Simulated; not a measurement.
# N2Th2, r2SCAN: a self-consistent calculation at fixed positions

Program: an electronic-structure code (development build), plane waves with its own PAW datasets. The cell is strained, with displaced atoms. It was generated, and needn't be a real material.

## Input

Lengths are in Å, energies in eV and positions fractional. Keys for the starting density, mixing and convergence are left out.

```yaml
crystal:
  lattice:
    - [-2.52723, 5.243688, 2.687234]
    - [2.647146, 0.0994, 2.608349]
    - [2.653904, 2.63886, 0.092642]
  atoms:
    - { symbol: "N", position: [0.015194, 0.020679, 0.970449] }
    - { symbol: "N", position: [0.4944, 0.502027, 0.992729] }
    - { symbol: Th, position: [0.227007, 0.719074, 0.551412] }
    - { symbol: Th, position: [0.738402, 0.262573, 0.462394] }
kpoints:
  mp_grid: { grid: [3, 6, 6], shift: [0.5, 0.5, 0.0] }
magnetization:
  spin_polarized: false
scf:
  occupations: { method: fermi_dirac, width: 0.0297 }
  lower_state_search: "off"
hamiltonian:
  pseudopotentials: { kind: paw }
  xc: r2scan
basis:
  ecutwfc: 500
```

## Result

- Free energy: -27265.2778 eV per cell, -6816.3195 eV per atom (its zero depends on the PAW datasets)
- Energy extrapolated to zero smearing: -27265.2746 eV per cell
- Valence electrons: 34
- k-points at the start of the run: 54
- Spin: not polarised

Electrons near each atom are the smooth valence density's integral over a sphere (radii in Å: N 1.02, Th 1.40). The spheres may overlap, only waves up to 11 Å⁻¹ are summed, and the values aren't ionic charges.

| Atom | Electrons |
|---|---|
| N 1 | 4.90 |
| N 2 | 4.84 |
| Th 3 | 8.68 |
| Th 4 | 8.61 |

Long-wave Fourier components of the smooth valence density, as its integral over the cell times exp(-iG·r), in electrons:

| h k l | d, Å | Re | Im |
|---|---|---|---|
| 1 0 0 | 6.018 | 0.62 | -0.54 |
| 0 1 1 | 3.207 | -1.29 | 0.03 |
| 1 0 1 | 3.110 | 1.97 | 0.21 |
| 1 1 1 | 3.102 | -0.90 | -0.91 |
| 0 1 0 | 3.084 | -1.17 | -0.44 |
| 2 0 0 | 3.009 | -0.57 | -2.09 |
| 0 0 1 | 2.958 | -0.29 | 1.13 |
| 1 -1 0 | 2.948 | -0.45 | -0.10 |
| 1 -1 -1 | 2.619 | 11.6 | 0.05 |
| 2 0 1 | 2.602 | 11.4 | 1.26 |
| 1 1 0 | 2.579 | 11.2 | 0.25 |
| 2 1 1 | 2.456 | 0.34 | -0.62 |
| 2 -1 0 | 2.355 | 0.31 | -0.35 |
| 1 0 -1 | 2.354 | -1.36 | -0.93 |

This state isn't known to be the ground state.
